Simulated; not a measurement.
# BeCr2Se4, PBEsol +U with spin-orbit coupling: a self-consistent calculation at fixed positions

Program: an electronic-structure code (development build), plane waves with its own PAW datasets. The cell is a known structure type with other elements put in, then strained and with its atoms displaced. It was generated, and needn't be a real material.

## Input

Lengths are in Å, energies in eV and positions fractional. Keys for the starting density, mixing and convergence are left out.

```yaml
crystal:
  lattice:
    - [-0.003431, 3.458753, -0.00437]
    - [6.014355, -0.00596, 0.006511]
    - [-2.91165, 1.739369, -5.633432]
  atoms:
    - { symbol: Be, position: [0.509195, 0.487414, 0.98762] }
    - { symbol: Cr, position: [0.242134, 0.755919, 0.511678], spin: 3, spin_axis: [-0.4428, 0.26452, -0.85672] }
    - { symbol: Cr, position: [0.774432, 0.231904, 0.479818], spin: 3, spin_axis: [-0.4428, 0.26452, -0.85672] }
    - { symbol: Se, position: [0.886399, 0.490813, 0.257525] }
    - { symbol: Se, position: [0.122915, 0.54105, 0.744435] }
    - { symbol: Se, position: [0.39294, 0.936025, 0.234487] }
    - { symbol: Se, position: [0.647766, 0.050541, 0.754368] }
kpoints:
  mp_grid: { grid: [5, 4, 3], shift: [0.0, 0.5, 0.5] }
magnetization:
  noncollinear: true
  spin_orbit: true
scf:
  occupations: { method: methfessel_paxton, width: 0.0554 }
hamiltonian:
  pseudopotentials: { kind: paw_fr }
  xc: pbesol
  hubbard:
    projectors: all-electron-ortho-atomic
    sites: [{ species: Cr, l: d, u_eff: 6.29 }]
basis:
  ecutwfc: 420
```

## Result

- Free energy: -28481.7404 eV per cell, -4068.8201 eV per atom (its zero depends on the PAW datasets)
- Energy extrapolated to zero smearing: -28481.7403 eV per cell
- Valence electrons: 94
- k-points at the start of the run: 60
- Spin: spinor wavefunctions
- Total spin moment of the cell: about (-1.6, -0.4, -5.8) μB

Electrons near each atom are the smooth valence density's integral over a sphere (radii in Å: Be 1.31, Cr 1.40, Se 1.40). The spheres may overlap, only waves up to 11 Å⁻¹ are summed, and the values aren't ionic charges. The spin moments are the program's own, under a smooth weight round each atom that overlaps its neighbours', so an atom can show some of a neighbour's spin and they needn't add up to the total.

| Atom | Electrons | Spin moment (x, y, z), μB |
|---|---|---|
| Be 1 | 1.88 | 0.01, 0.00, 0.04 |
| Cr 2 | 13.72 | -0.80, -0.22, -2.96 |
| Cr 3 | 13.51 | -0.84, -0.23, -3.10 |
| Se 4 | 15.34 | 0.02, 0.01, 0.09 |
| Se 5 | 15.29 | 0.03, 0.01, 0.10 |
| Se 6 | 15.23 | 0.06, 0.02, 0.21 |
| Se 7 | 15.25 | 0.05, 0.01, 0.17 |

Eigenvalues of the Hubbard occupation matrices (spin and orbital together):

- Cr 2 3d: 0.06 0.06 0.06 0.21 0.23 0.62 0.66 0.99 0.99 0.99
- Cr 3 3d: 0.04 0.05 0.05 0.18 0.19 0.65 0.71 0.99 0.99 0.99

Long-wave Fourier components of the smooth valence density, as its integral over the cell times exp(-iG·r), in electrons:

| h k l | d, Å | Re | Im |
|---|---|---|---|
| 0 0 1 | 5.628 | -22.4 | -0.48 |
| 0 1 0 | 5.340 | -0.70 | 3.82 |
| 0 1 -1 | 5.269 | -3.33 | -0.56 |
| 1 0 1 | 3.308 | -3.20 | 1.08 |
| 1 0 0 | 3.304 | 2.50 | 1.48 |
| 0 1 1 | 3.207 | 2.67 | 0.67 |
| 0 1 -2 | 3.160 | -2.98 | -1.22 |
| 0 2 -1 | 3.007 | -1.60 | 1.77 |
| 1 -1 1 | 3.001 | -2.52 | -0.54 |
| 1 1 0 | 2.996 | -2.85 | 2.24 |
| 0 0 2 | 2.814 | -23.5 | -0.18 |
| 0 2 0 | 2.670 | 17.1 | -3.80 |
| 1 1 1 | 2.656 | -50.7 | 2.80 |
| 1 -1 0 | 2.654 | -51.1 | 3.37 |

This state isn't known to be the ground state.
